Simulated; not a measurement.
# AgB, PBE: a self-consistent calculation at fixed positions

Program: an electronic-structure code (development build), plane waves with its own PAW datasets. The cell is a known structure type with other elements put in, at an estimated volume. It was generated, and needn't be a real material.

## Input

Lengths are in Å, energies in eV and positions fractional. Keys for the starting density, mixing and convergence are left out.

```yaml
crystal:
  lattice:
    - [2.940016, 0.0, 0.0]
    - [0.0, 2.940016, 0.0]
    - [0.0, 0.0, 2.940016]
  atoms:
    - { symbol: Ag, position: [0.0, 0.0, 0.0] }
    - { symbol: B, position: [0.5, 0.5, 0.5] }
kpoints:
  mp_grid: { grid: [6, 6, 6], shift: [0.0, 0.0, 0.0] }
magnetization:
  spin_polarized: false
scf:
  occupations: { method: fermi_dirac }
  lower_state_search: "off"
hamiltonian:
  pseudopotentials: { kind: paw }
  xc: pbe
basis:
  ecutwfc: 420
```

## Result

- Free energy: -7743.6957 eV per cell, -3871.8478 eV per atom (its zero depends on the PAW datasets)
- Energy extrapolated to zero smearing: -7743.6754 eV per cell
- Valence electrons: 22
- k-points at the start of the run: 20
- Spin: not polarised

Electrons near each atom are the smooth valence density's integral over a sphere (radii in Å: Ag 1.40, B 1.15). The spheres may overlap, only waves up to 11 Å⁻¹ are summed, and the values aren't ionic charges.

| Atom | Electrons |
|---|---|
| Ag 1 | 18.19 |
| B 2 | 2.32 |

Long-wave Fourier components of the smooth valence density, as its integral over the cell times exp(-iG·r), in electrons:

| h k l | d, Å | Re | Im |
|---|---|---|---|
| 0 0 1 | 2.940 | 11.2 | 0.00 |
| 0 1 0 | 2.940 | 11.2 | 0.00 |
| 1 0 0 | 2.940 | 11.2 | 0.00 |
| 0 1 1 | 2.079 | 9.21 | 0.00 |
| 0 1 -1 | 2.079 | 9.21 | 0.00 |
| 1 0 1 | 2.079 | 9.21 | 0.00 |
| 1 0 -1 | 2.079 | 9.21 | 0.00 |
| 1 1 0 | 2.079 | 9.21 | 0.00 |
| 1 -1 0 | 2.079 | 9.21 | 0.00 |
| 1 1 1 | 1.697 | 6.32 | 0.00 |
| 1 1 -1 | 1.697 | 6.32 | 0.00 |
| 1 -1 1 | 1.697 | 6.32 | 0.00 |
| 1 -1 -1 | 1.697 | 6.32 | 0.00 |
| 0 0 2 | 1.470 | 4.84 | 0.00 |

This state isn't known to be the ground state.
